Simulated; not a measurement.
# PdIr4O8, r2SCAN: a self-consistent calculation at fixed positions

Program: an electronic-structure code (development build), plane waves with its own PAW datasets. The cell is a known structure type with other elements put in, then strained and with its atoms displaced. It was generated, and needn't be a real material.

## Input

Lengths are in Å, energies in eV and positions fractional. Keys for the starting density, mixing and convergence are left out.

```yaml
crystal:
  lattice:
    - [0.016163, 0.039757, 3.051041]
    - [4.762756, -5.000354, 1.487881]
    - [4.758933, 5.012694, -1.43631]
  atoms:
    - { symbol: Pd, position: [0.482997, 0.007397, 0.992916] }
    - { symbol: Ir, position: [0.181823, 0.175487, 0.519056] }
    - { symbol: Ir, position: [0.335526, 0.486361, 0.177308] }
    - { symbol: Ir, position: [0.808325, 0.819553, 0.490702] }
    - { symbol: Ir, position: [0.647681, 0.522099, 0.843538] }
    - { symbol: O, position: [0.52774, 0.290268, 0.37687] }
    - { symbol: O, position: [0.866991, 0.604815, 0.294726] }
    - { symbol: O, position: [0.482959, 0.706757, 0.619909] }
    - { symbol: O, position: [0.138189, 0.38472, 0.705334] }
    - { symbol: O, position: [0.814117, 0.078893, 0.643973] }
    - { symbol: O, position: [0.858435, 0.364818, 0.043044] }
    - { symbol: O, position: [0.203114, 0.942955, 0.353877] }
    - { symbol: O, position: [0.170193, 0.656102, 0.94193] }
kpoints:
  mp_grid: { grid: [6, 3, 3], shift: [0.5, 0.5, 0.0] }
magnetization:
  spin_polarized: false
scf:
  occupations: { method: fermi_dirac, width: 0.0173 }
  lower_state_search: "off"
hamiltonian:
  pseudopotentials: { kind: paw }
  xc: r2scan
basis:
  ecutwfc: 500
```

## Result

- Free energy: -59312.1133 eV per cell, -4562.4703 eV per atom (its zero depends on the PAW datasets)
- Energy extrapolated to zero smearing: -59312.1068 eV per cell
- Valence electrons: 134
- k-points at the start of the run: 27
- Spin: not polarised

Electrons near each atom are the smooth valence density's integral over a sphere (radii in Å: Pd 1.40, Ir 1.40, O 0.95). The spheres may overlap, only waves up to 11 Å⁻¹ are summed, and the values aren't ionic charges.

| Atom | Electrons |
|---|---|
| Pd 1 | 16.88 |
| Ir 2 | 17.21 |
| Ir 3 | 17.06 |
| Ir 4 | 16.82 |
| Ir 5 | 17.23 |
| O 6 | 5.80 |
| O 7 | 5.94 |
| O 8 | 5.85 |
| O 9 | 5.85 |
| O 10 | 5.90 |
| O 11 | 5.97 |
| O 12 | 5.82 |
| O 13 | 5.91 |

Long-wave Fourier components of the smooth valence density, as its integral over the cell times exp(-iG·r), in electrons:

| h k l | d, Å | Re | Im |
|---|---|---|---|
| 0 0 1 | 6.920 | -6.10 | 1.03 |
| 0 1 0 | 6.904 | -8.57 | -0.34 |
| 0 1 -1 | 5.025 | -17.8 | -1.48 |
| 0 1 1 | 4.761 | -17.7 | 2.03 |
| 0 0 2 | 3.460 | 21.2 | 1.95 |
| 0 2 0 | 3.452 | 18.0 | -3.27 |
| 0 1 -2 | 3.163 | 37.8 | 0.85 |
| 0 2 -1 | 3.158 | 26.0 | 1.81 |
| 0 1 2 | 3.029 | 22.1 | -0.52 |
| 0 2 1 | 3.024 | 40.6 | -2.78 |
| 1 0 0 | 2.940 | -9.77 | -1.99 |
| 1 1 0 | 2.914 | -11.6 | -2.45 |
| 1 1 -1 | 2.898 | -8.42 | -1.10 |
| 1 0 -1 | 2.896 | -7.39 | -0.99 |

This state isn't known to be the ground state.
